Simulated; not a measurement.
# In4Ag12, r2SCAN: a self-consistent calculation at fixed positions

Program: an electronic-structure code (development build), plane waves with its own PAW datasets. The cell is a slab in vacuum. It was generated, and needn't be a real material.

## Input

Lengths are in Å, energies in eV and positions fractional. Keys for the starting density, mixing and convergence are left out.

```yaml
crystal:
  lattice:
    - [4.054589, 0.0, 0.0]
    - [0.059786, 4.028711, 0.0]
    - [0.0, 0.0, 31.25244203]
  atoms:
    - { symbol: In, position: [0.003074, 0.00385, 0.33644591] }
    - { symbol: In, position: [0.997383, 0.008888, 0.47089434] }
    - { symbol: In, position: [0.991812, 0.969861, 0.59645628] }
    - { symbol: In, position: [0.0173, 0.959425, 0.72604251] }
    - { symbol: Ag, position: [0.992014, 0.508816, 0.27681074] }
    - { symbol: Ag, position: [0.007132, 0.496651, 0.40209205] }
    - { symbol: Ag, position: [0.004018, 0.479574, 0.53339468] }
    - { symbol: Ag, position: [0.990802, 0.478975, 0.66145212] }
    - { symbol: Ag, position: [0.506617, 0.995705, 0.27197875] }
    - { symbol: Ag, position: [0.470758, 0.001694, 0.40195372] }
    - { symbol: Ag, position: [0.502141, 0.967421, 0.53044444] }
    - { symbol: Ag, position: [0.488559, 0.976722, 0.66278294] }
    - { symbol: Ag, position: [0.491433, 0.51786, 0.33646578] }
    - { symbol: Ag, position: [0.495662, 0.488562, 0.46959531] }
    - { symbol: Ag, position: [0.517866, 0.508455, 0.59619632] }
    - { symbol: Ag, position: [0.50031, 0.45246, 0.72802125] }
kpoints:
  mp_grid: { grid: [5, 5, 1], shift: [0.0, 0.0, 0.0] }
magnetization:
  spin_polarized: false
scf:
  occupations: { method: cold, width: 0.072 }
  lower_state_search: "off"
hamiltonian:
  pseudopotentials: { kind: paw }
  xc: r2scan
efield:
  axis: 3
  dipole_correction: true
basis:
  ecutwfc: 500
```

## Result

- Free energy: -113691.9169 eV per cell, -7105.7448 eV per atom (its zero depends on the PAW datasets)
- Energy extrapolated to zero smearing: -113691.9193 eV per cell
- Valence electrons: 280
- k-points at the start of the run: 13
- Spin: not polarised

Electrons near each atom are the smooth valence density's integral over a sphere (radii in Å: In 1.40, Ag 1.40). The spheres may overlap, only waves up to 11 Å⁻¹ are summed, and the values aren't ionic charges.

| Atom | Electrons |
|---|---|
| In 1 | 11.65 |
| In 2 | 11.63 |
| In 3 | 11.64 |
| In 4 | 11.50 |
| Ag 5 | 18.15 |
| Ag 6 | 18.21 |
| Ag 7 | 18.30 |
| Ag 8 | 18.24 |
| Ag 9 | 18.08 |
| Ag 10 | 18.22 |
| Ag 11 | 18.31 |
| Ag 12 | 18.24 |
| Ag 13 | 18.28 |
| Ag 14 | 18.26 |
| Ag 15 | 18.27 |
| Ag 16 | 18.09 |

Long-wave Fourier components of the smooth valence density, as its integral over the cell times exp(-iG·r), in electrons:

| h k l | d, Å | Re | Im |
|---|---|---|---|
| 0 0 1 | 31.252 | -172 | -3.07 |
| 0 0 2 | 15.626 | -10.0 | -0.38 |
| 0 0 3 | 10.418 | 57.3 | 5.13 |
| 0 0 4 | 7.813 | 12.4 | -2.81 |
| 0 0 5 | 6.250 | -39.5 | -2.14 |
| 0 0 6 | 5.209 | -6.69 | -2.70 |
| 0 0 7 | 4.465 | 24.8 | 16.6 |
| 1 0 0 | 4.054 | -22.3 | -2.51 |
| 0 1 0 | 4.029 | -22.4 | 2.46 |
| 1 0 1 | 4.021 | 11.4 | -0.68 |
| 1 0 -1 | 4.021 | 14.5 | 4.64 |
| 0 1 1 | 3.996 | 16.5 | -5.00 |
| 0 1 -1 | 3.996 | 12.3 | 0.93 |
| 1 0 2 | 3.924 | 6.54 | -0.81 |

This state isn't known to be the ground state.
